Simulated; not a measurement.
# Y2N2Br2, PBE: a self-consistent calculation at fixed positions

Program: an electronic-structure code (development build), plane waves with its own PAW datasets. The cell is a known structure type with other elements put in, then strained and with its atoms displaced. It was generated, and needn't be a real material.

## Input

Lengths are in Å, energies in eV and positions fractional. Keys for the starting density, mixing and convergence are left out.

```yaml
crystal:
  lattice:
    - [4.212755, 0.048225, -0.024226]
    - [0.041127, 3.639315, 0.100773]
    - [-0.051401, 0.250714, 9.031118]
  atoms:
    - { symbol: "Y", position: [0.992022, 0.439744, 0.092766] }
    - { symbol: "Y", position: [0.457247, 0.982702, 0.8978] }
    - { symbol: "N", position: [0.008834, 0.013094, 0.961173] }
    - { symbol: "N", position: [0.475874, 0.492973, 0.041025] }
    - { symbol: Br, position: [0.045513, 0.989658, 0.330366] }
    - { symbol: Br, position: [0.518916, 0.49937, 0.677438] }
kpoints:
  mp_grid: { grid: [4, 5, 2], shift: [0.5, 0.5, 0.5] }
magnetization:
  spin_polarized: false
scf:
  occupations: { method: fermi_dirac }
  lower_state_search: "off"
hamiltonian:
  pseudopotentials: { kind: paw }
  xc: pbe
basis:
  ecutwfc: 420
```

## Result

- Free energy: -14036.4909 eV per cell, -2339.4151 eV per atom (its zero depends on the PAW datasets)
- Energy extrapolated to zero smearing: -14036.3824 eV per cell
- Valence electrons: 46
- k-points at the start of the run: 20
- Spin: not polarised

Electrons near each atom are the smooth valence density's integral over a sphere (radii in Å: Y 1.40, N 1.02, Br 1.40). The spheres may overlap, only waves up to 11 Å⁻¹ are summed, and the values aren't ionic charges.

| Atom | Electrons |
|---|---|
| Y 1 | 9.53 |
| Y 2 | 9.49 |
| N 3 | 4.96 |
| N 4 | 4.85 |
| Br 5 | 6.07 |
| Br 6 | 6.12 |

Long-wave Fourier components of the smooth valence density, as its integral over the cell times exp(-iG·r), in electrons:

| h k l | d, Å | Re | Im |
|---|---|---|---|
| 0 0 1 | 9.020 | 19.6 | 0.55 |
| 0 0 2 | 4.510 | 7.31 | 0.48 |
| 1 0 0 | 4.212 | 0.13 | -3.17 |
| 1 0 -1 | 3.834 | 0.69 | 11.0 |
| 1 0 1 | 3.798 | 0.06 | -14.2 |
| 0 1 0 | 3.634 | 0.41 | -1.98 |
| 0 1 1 | 3.438 | -1.39 | 0.30 |
| 0 1 -1 | 3.308 | 1.34 | -4.18 |
| 1 0 -2 | 3.097 | -1.36 | 1.31 |
| 1 0 2 | 3.059 | 3.49 | -2.80 |
| 0 0 3 | 3.007 | 8.03 | -0.76 |
| 0 1 2 | 2.910 | -2.51 | 15.9 |
| 1 1 0 | 2.784 | 2.29 | -4.46 |
| 0 1 -2 | 2.756 | 2.05 | -16.7 |

This state isn't known to be the ground state.
